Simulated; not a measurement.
# InPrAg2MgPbLi2, PBE: a self-consistent calculation at fixed positions

Program: an electronic-structure code (development build), plane waves with its own PAW datasets. The cell is a stack of two films. It was generated, and needn't be a real material.

## Input

Lengths are in Å, energies in eV and positions fractional. Keys for the starting density, mixing and convergence are left out.

```yaml
crystal:
  lattice:
    - [4.821519, 0.029554, -0.020906]
    - [2.385165, -4.272735, -0.074452]
    - [-0.036174, 0.127868, 8.445276]
  atoms:
    - { symbol: In, position: [0.166379, 0.947608, 0.313218] }
    - { symbol: Pr, position: [0.487035, 0.30096, 0.040003] }
    - { symbol: Ag, position: [0.458094, 0.308255, 0.433716] }
    - { symbol: Ag, position: [0.81585, 0.635224, 0.186042] }
    - { symbol: Mg, position: [0.974169, 0.445665, 0.844495] }
    - { symbol: Pb, position: [0.307639, 0.832491, 0.606146] }
    - { symbol: Li, position: [0.304263, 0.823741, 0.900311] }
    - { symbol: Li, position: [0.642431, 0.142795, 0.715118] }
kpoints:
  mp_grid: { grid: [4, 4, 2], shift: [0.5, 0.0, 0.5] }
magnetization:
  spin_polarized: false
scf:
  occupations: { method: fermi_dirac }
  lower_state_search: "off"
hamiltonian:
  pseudopotentials: { kind: paw }
  xc: pbe
basis:
  ecutwfc: 420
```

## Result

- Free energy: -41950.8009 eV per cell, -5243.8501 eV per atom (its zero depends on the PAW datasets)
- Energy extrapolated to zero smearing: -41950.5097 eV per cell
- Valence electrons: 94
- k-points at the start of the run: 16
- Spin: not polarised

Electrons near each atom are the smooth valence density's integral over a sphere (radii in Å: In 1.40, Pr 1.40, Ag 1.40, Mg 1.40, Pb 1.40, Li 1.40). The spheres may overlap, only waves up to 11 Å⁻¹ are summed, and the values aren't ionic charges.

| Atom | Electrons |
|---|---|
| In 1 | 11.54 |
| Pr 2 | 10.53 |
| Ag 3 | 18.07 |
| Ag 4 | 18.08 |
| Mg 5 | 9.02 |
| Pb 6 | 12.22 |
| Li 7 | 2.99 |
| Li 8 | 2.83 |

Long-wave Fourier components of the smooth valence density, as its integral over the cell times exp(-iG·r), in electrons:

| h k l | d, Å | Re | Im |
|---|---|---|---|
| 0 0 1 | 8.442 | -6.04 | -17.7 |
| 0 1 0 | 4.286 | -9.44 | -1.25 |
| 1 0 0 | 4.224 | -9.50 | -7.31 |
| 0 0 2 | 4.221 | -1.93 | 2.29 |
| 1 1 0 | 4.180 | -2.62 | 1.12 |
| 0 1 -1 | 3.869 | -15.2 | 0.57 |
| 1 0 1 | 3.788 | 20.2 | 17.2 |
| 1 1 -1 | 3.780 | -19.6 | -8.74 |
| 0 1 1 | 3.776 | -8.55 | 5.18 |
| 1 0 -1 | 3.767 | 5.60 | 15.9 |
| 1 1 1 | 3.713 | -10.5 | 0.68 |
| 0 1 -2 | 3.054 | -19.2 | -16.0 |
| 1 1 -2 | 3.004 | 16.1 | 13.5 |
| 1 0 2 | 2.997 | -11.8 | -8.17 |

This state isn't known to be the ground state.
